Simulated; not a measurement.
# SSr, a composed functional: a self-consistent calculation at fixed positions

Program: an electronic-structure code (development build), plane waves with its own PAW datasets. The cell is a crystal's, with a point defect. It was generated, and needn't be a real material.

## Input

Lengths are in Å, energies in eV and positions fractional. Keys for the starting density, mixing and convergence are left out.

```yaml
crystal:
  lattice:
    - [0.102595, 3.093925, 3.023638]
    - [2.993074, 0.082976, 3.043257]
    - [2.942847, 3.063317, 0.133204]
  atoms:
    - { symbol: S, position: [0.996632, 0.001428, 0.003064] }
    - { symbol: Sr, position: [0.497198, 0.505451, 0.500527] }
kpoints:
  mp_grid: { grid: [5, 5, 5], shift: [0.5, 0.5, 0.0] }
magnetization:
  spin_polarized: false
scf:
  occupations: { method: fermi_dirac, width: 0.0815 }
  lower_state_search: "off"
hamiltonian:
  pseudopotentials: { kind: paw }
  xc: { exchange: rpbe, correlation: pbe }
basis:
  ecutwfc: 420
```

## Result

- Free energy: -4460.7115 eV per cell, -2230.3558 eV per atom (its zero depends on the PAW datasets)
- Energy extrapolated to zero smearing: -4460.7115 eV per cell
- Valence electrons: 16
- k-points at the start of the run: 63
- Spin: not polarised

Electrons near each atom are the smooth valence density's integral over a sphere (radii in Å: S 1.32, Sr 1.40). The spheres may overlap, only waves up to 11 Å⁻¹ are summed, and the values aren't ionic charges.

| Atom | Electrons |
|---|---|
| S 1 | 5.42 |
| Sr 2 | 8.07 |

Long-wave Fourier components of the smooth valence density, as its integral over the cell times exp(-iG·r), in electrons:

| h k l | d, Å | Re | Im |
|---|---|---|---|
| 1 1 1 | 3.555 | -2.02 | 0.09 |
| 0 1 0 | 3.428 | -2.02 | 0.15 |
| 1 0 0 | 3.392 | -2.02 | -0.02 |
| 0 0 1 | 3.348 | -2.02 | -0.05 |
| 1 0 1 | 3.035 | 7.54 | 0.07 |
| 1 1 0 | 2.962 | 7.26 | -0.04 |
| 0 1 1 | 2.913 | 7.07 | -0.24 |
| 2 1 1 | 2.160 | 3.85 | 0.01 |
| 1 2 1 | 2.133 | 3.70 | -0.16 |
| 1 1 2 | 2.119 | 3.64 | -0.09 |
| 1 -1 0 | 2.085 | 3.48 | 0.16 |
| 0 1 -1 | 2.082 | 3.47 | -0.07 |
| 1 0 -1 | 2.026 | 3.19 | 0.08 |
| 2 1 2 | 1.856 | -1.46 | 0.01 |

This state isn't known to be the ground state.
